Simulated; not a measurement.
# O6Na4Rb2B2, PBE: a self-consistent calculation at fixed positions

Program: an electronic-structure code (development build), plane waves with its own PAW datasets. The cell is a known structure type with other elements put in, then strained and with its atoms displaced. It was generated, and needn't be a real material.

## Input

Lengths are in Å, energies in eV and positions fractional. Keys for the starting density, mixing and convergence are left out.

```yaml
crystal:
  lattice:
    - [6.067224, 0.031541, 0.098599]
    - [0.029258, 5.806896, -0.018769]
    - [0.090909, -0.018655, 5.733736]
  atoms:
    - { symbol: O, position: [0.249971, 0.749296, 0.038547] }
    - { symbol: O, position: [0.750553, 0.249928, 0.949074] }
    - { symbol: Na, position: [0.479133, 0.739343, 0.375518] }
    - { symbol: Na, position: [0.019152, 0.736888, 0.365038] }
    - { symbol: Na, position: [0.978194, 0.245492, 0.623328] }
    - { symbol: Na, position: [0.521862, 0.24687, 0.646803] }
    - { symbol: O, position: [0.247091, 0.964849, 0.646926] }
    - { symbol: O, position: [0.238958, 0.550855, 0.666266] }
    - { symbol: O, position: [0.737957, 0.024266, 0.345615] }
    - { symbol: O, position: [0.764936, 0.461009, 0.358205] }
    - { symbol: Rb, position: [0.752541, 0.753692, 0.928711] }
    - { symbol: Rb, position: [0.259098, 0.248959, 0.083675] }
    - { symbol: B, position: [0.244935, 0.755855, 0.803358] }
    - { symbol: B, position: [0.738946, 0.248496, 0.212449] }
kpoints:
  mp_grid: { grid: [3, 3, 3], shift: [0.0, 0.0, 0.0] }
magnetization:
  spin_polarized: false
scf:
  occupations: { method: fermi_dirac }
  lower_state_search: "off"
hamiltonian:
  pseudopotentials: { kind: paw }
  xc: pbe
basis:
  ecutwfc: 420
```

## Result

- Free energy: -16208.2360 eV per cell, -1157.7311 eV per atom (its zero depends on the PAW datasets)
- Energy extrapolated to zero smearing: -16208.2360 eV per cell
- Valence electrons: 96
- k-points at the start of the run: 14
- Spin: not polarised

Electrons near each atom are the smooth valence density's integral over a sphere (radii in Å: O 0.95, Na 1.40, Rb 1.40, B 1.15). The spheres may overlap, only waves up to 11 Å⁻¹ are summed, and the values aren't ionic charges.

| Atom | Electrons |
|---|---|
| O 1 | 5.86 |
| O 2 | 5.72 |
| Na 3 | 8.44 |
| Na 4 | 8.46 |
| Na 5 | 8.45 |
| Na 6 | 8.44 |
| O 7 | 5.73 |
| O 8 | 5.80 |
| O 9 | 5.72 |
| O 10 | 5.74 |
| Rb 11 | 7.50 |
| Rb 12 | 7.49 |
| B 13 | 4.84 |
| B 14 | 3.99 |

Long-wave Fourier components of the smooth valence density, as its integral over the cell times exp(-iG·r), in electrons:

| h k l | d, Å | Re | Im |
|---|---|---|---|
| 1 0 0 | 6.065 | 0.28 | 0.13 |
| 0 1 0 | 5.807 | -0.24 | 0.76 |
| 0 0 1 | 5.731 | -10.2 | 0.64 |
| 1 0 1 | 4.234 | 8.67 | -0.87 |
| 1 1 0 | 4.216 | 10.3 | 0.87 |
| 1 -1 0 | 4.173 | -12.8 | -0.45 |
| 1 0 -1 | 4.100 | -10.6 | -0.22 |
| 0 1 -1 | 4.093 | -12.0 | -0.74 |
| 0 1 1 | 4.065 | 12.7 | 0.42 |
| 1 1 1 | 3.425 | -3.02 | 4.26 |
| 1 -1 1 | 3.417 | 4.52 | -1.53 |
| 1 1 -1 | 3.368 | -2.55 | 0.10 |
| 1 -1 -1 | 3.331 | 3.37 | 0.26 |
| 2 0 0 | 3.032 | -12.5 | -0.10 |

This state isn't known to be the ground state.
